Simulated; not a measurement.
# Cu3V2O8, a composed functional: a self-consistent calculation at fixed positions

Program: an electronic-structure code (development build), plane waves with its own PAW datasets. The cell is strained, with displaced atoms. It was generated, and needn't be a real material.

## Input

Lengths are in Å, energies in eV and positions fractional. Keys for the starting density, mixing and convergence are left out.

```yaml
crystal:
  lattice:
    - [5.149971, -0.004534, -0.021861]
    - [1.977036, 4.990673, -0.019048]
    - [0.119901, 2.426799, 6.032109]
  atoms:
    - { symbol: Cu, position: [0.994772, 0.006631, 0.994382] }
    - { symbol: Cu, position: [0.281321, 0.226265, 0.306315] }
    - { symbol: Cu, position: [0.7093, 0.783347, 0.685778] }
    - { symbol: V, position: [0.374432, 0.353584, 0.788832] }
    - { symbol: V, position: [0.642507, 0.651119, 0.214225] }
    - { symbol: O, position: [0.861657, 0.306966, 0.34417] }
    - { symbol: O, position: [0.137401, 0.691367, 0.656493] }
    - { symbol: O, position: [0.316039, 0.621101, 0.173799] }
    - { symbol: O, position: [0.687706, 0.368561, 0.835541] }
    - { symbol: O, position: [0.240156, 0.190589, 0.027098] }
    - { symbol: O, position: [0.769042, 0.810909, 0.977893] }
    - { symbol: O, position: [0.388982, 0.156997, 0.616009] }
    - { symbol: O, position: [0.623506, 0.824535, 0.393016] }
kpoints:
  mp_grid: { grid: [4, 4, 3], shift: [0.0, 0.0, 0.5] }
magnetization:
  spin_polarized: false
scf:
  occupations: { method: fermi_dirac }
  lower_state_search: "off"
hamiltonian:
  pseudopotentials: { kind: paw }
  xc: { exchange: r2scan, correlation: pbe }
basis:
  ecutwfc: 500
```

## Result

- Free energy: -30274.6304 eV per cell, -2328.8177 eV per atom (its zero depends on the PAW datasets)
- Energy extrapolated to zero smearing: -30274.5126 eV per cell
- Valence electrons: 131
- k-points at the start of the run: 26
- Spin: not polarised

Electrons near each atom are the smooth valence density's integral over a sphere (radii in Å: Cu 1.40, V 1.40, O 0.95). The spheres may overlap, only waves up to 11 Å⁻¹ are summed, and the values aren't ionic charges.

| Atom | Electrons |
|---|---|
| Cu 1 | 19.02 |
| Cu 2 | 18.79 |
| Cu 3 | 18.87 |
| V 4 | 14.65 |
| V 5 | 14.68 |
| O 6 | 5.72 |
| O 7 | 5.71 |
| O 8 | 5.71 |
| O 9 | 5.80 |
| O 10 | 5.80 |
| O 11 | 5.84 |
| O 12 | 5.74 |
| O 13 | 5.79 |

Long-wave Fourier components of the smooth valence density, as its integral over the cell times exp(-iG·r), in electrons:

| h k l | d, Å | Re | Im |
|---|---|---|---|
| 0 0 1 | 6.038 | 11.4 | 0.15 |
| 1 0 0 | 4.748 | -8.77 | 1.38 |
| 0 1 0 | 4.636 | 8.29 | -0.65 |
| 0 1 1 | 4.591 | -1.77 | -0.23 |
| 1 1 0 | 4.237 | -24.7 | 0.54 |
| 1 0 -1 | 3.997 | 30.5 | 0.84 |
| 1 1 1 | 3.898 | 3.45 | 2.50 |
| 1 0 1 | 3.514 | 2.44 | -1.20 |
| 0 1 -1 | 3.155 | 20.3 | -3.64 |
| 1 1 -1 | 3.154 | 46.0 | -1.13 |
| 0 1 2 | 3.113 | 57.2 | -0.04 |
| 0 0 2 | 3.019 | -19.3 | 0.20 |
| 1 -1 -1 | 2.914 | 12.5 | 1.06 |
| 1 -1 0 | 2.816 | 53.8 | 1.79 |

This state isn't known to be the ground state.
